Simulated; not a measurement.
# Mg4O4H4F4, PBE: a self-consistent calculation at fixed positions

Program: an electronic-structure code (development build), plane waves with its own PAW datasets. The cell is strained, with displaced atoms. It was generated, and needn't be a real material.

## Input

Lengths are in Å, energies in eV and positions fractional. Keys for the starting density, mixing and convergence are left out.

```yaml
crystal:
  lattice:
    - [9.962175, -0.066603, 0.03953]
    - [-0.0202, 3.039722, -0.009002]
    - [0.018247, -0.013701, 4.65798]
  atoms:
    - { symbol: Mg, position: [0.134803, 0.745833, 0.513506] }
    - { symbol: Mg, position: [0.367191, 0.257901, 0.007122] }
    - { symbol: Mg, position: [0.627514, 0.771473, 0.981383] }
    - { symbol: Mg, position: [0.866384, 0.255755, 0.496586] }
    - { symbol: O, position: [0.452916, 0.726508, 0.798201] }
    - { symbol: O, position: [0.049637, 0.245896, 0.285575] }
    - { symbol: O, position: [0.942769, 0.753414, 0.726367] }
    - { symbol: O, position: [0.543544, 0.25738, 0.210168] }
    - { symbol: H, position: [0.925409, 0.744629, 0.908114] }
    - { symbol: H, position: [0.575206, 0.233477, 0.409846] }
    - { symbol: H, position: [0.420079, 0.746623, 0.572636] }
    - { symbol: H, position: [0.074136, 0.243152, 0.078057] }
    - { symbol: F, position: [0.210476, 0.239975, 0.750831] }
    - { symbol: F, position: [0.295608, 0.752822, 0.255195] }
    - { symbol: F, position: [0.705777, 0.238728, 0.740287] }
    - { symbol: F, position: [0.794109, 0.75067, 0.242604] }
kpoints:
  mp_grid: { grid: [2, 6, 4], shift: [0.0, 0.5, 0.0] }
magnetization:
  spin_polarized: false
scf:
  occupations: { method: fermi_dirac }
  lower_state_search: "off"
hamiltonian:
  pseudopotentials: { kind: paw }
  xc: pbe
basis:
  ecutwfc: 420
```

## Result

- Free energy: -13278.3896 eV per cell, -829.8993 eV per atom (its zero depends on the PAW datasets)
- Energy extrapolated to zero smearing: -13278.3896 eV per cell
- Valence electrons: 96
- k-points at the start of the run: 24
- Spin: not polarised

Electrons near each atom are the smooth valence density's integral over a sphere (radii in Å: Mg 1.40, O 0.95, H 0.66, F 0.96). The spheres may overlap, only waves up to 11 Å⁻¹ are summed, and the values aren't ionic charges.

| Atom | Electrons |
|---|---|
| Mg 1 | 9.75 |
| Mg 2 | 10.04 |
| Mg 3 | 9.91 |
| Mg 4 | 9.87 |
| O 5 | 5.86 |
| O 6 | 5.91 |
| O 7 | 6.04 |
| O 8 | 5.93 |
| H 9 | 1.38 |
| H 10 | 1.00 |
| H 11 | 0.76 |
| H 12 | 0.98 |
| F 13 | 6.78 |
| F 14 | 6.77 |
| F 15 | 6.78 |
| F 16 | 6.76 |

Long-wave Fourier components of the smooth valence density, as its integral over the cell times exp(-iG·r), in electrons:

| h k l | d, Å | Re | Im |
|---|---|---|---|
| 1 0 0 | 9.961 | -0.79 | -0.15 |
| 2 0 0 | 4.981 | -5.35 | 1.08 |
| 0 0 1 | 4.658 | 0.66 | 1.08 |
| 1 0 1 | 4.232 | -24.9 | -0.11 |
| 1 0 -1 | 4.207 | -23.2 | -0.14 |
| 2 0 1 | 3.415 | 3.77 | -0.20 |
| 2 0 -1 | 3.389 | -0.12 | 1.18 |
| 3 0 0 | 3.320 | -1.37 | 1.12 |
| 0 1 0 | 3.039 | 0.40 | -0.06 |
| 1 -1 0 | 2.918 | 0.47 | 1.01 |
| 1 1 0 | 2.896 | 0.02 | 1.00 |
| 3 0 1 | 2.714 | 17.2 | 0.37 |
| 3 0 -1 | 2.694 | 20.5 | 0.28 |
| 2 -1 0 | 2.610 | -6.14 | -2.05 |

This state isn't known to be the ground state.
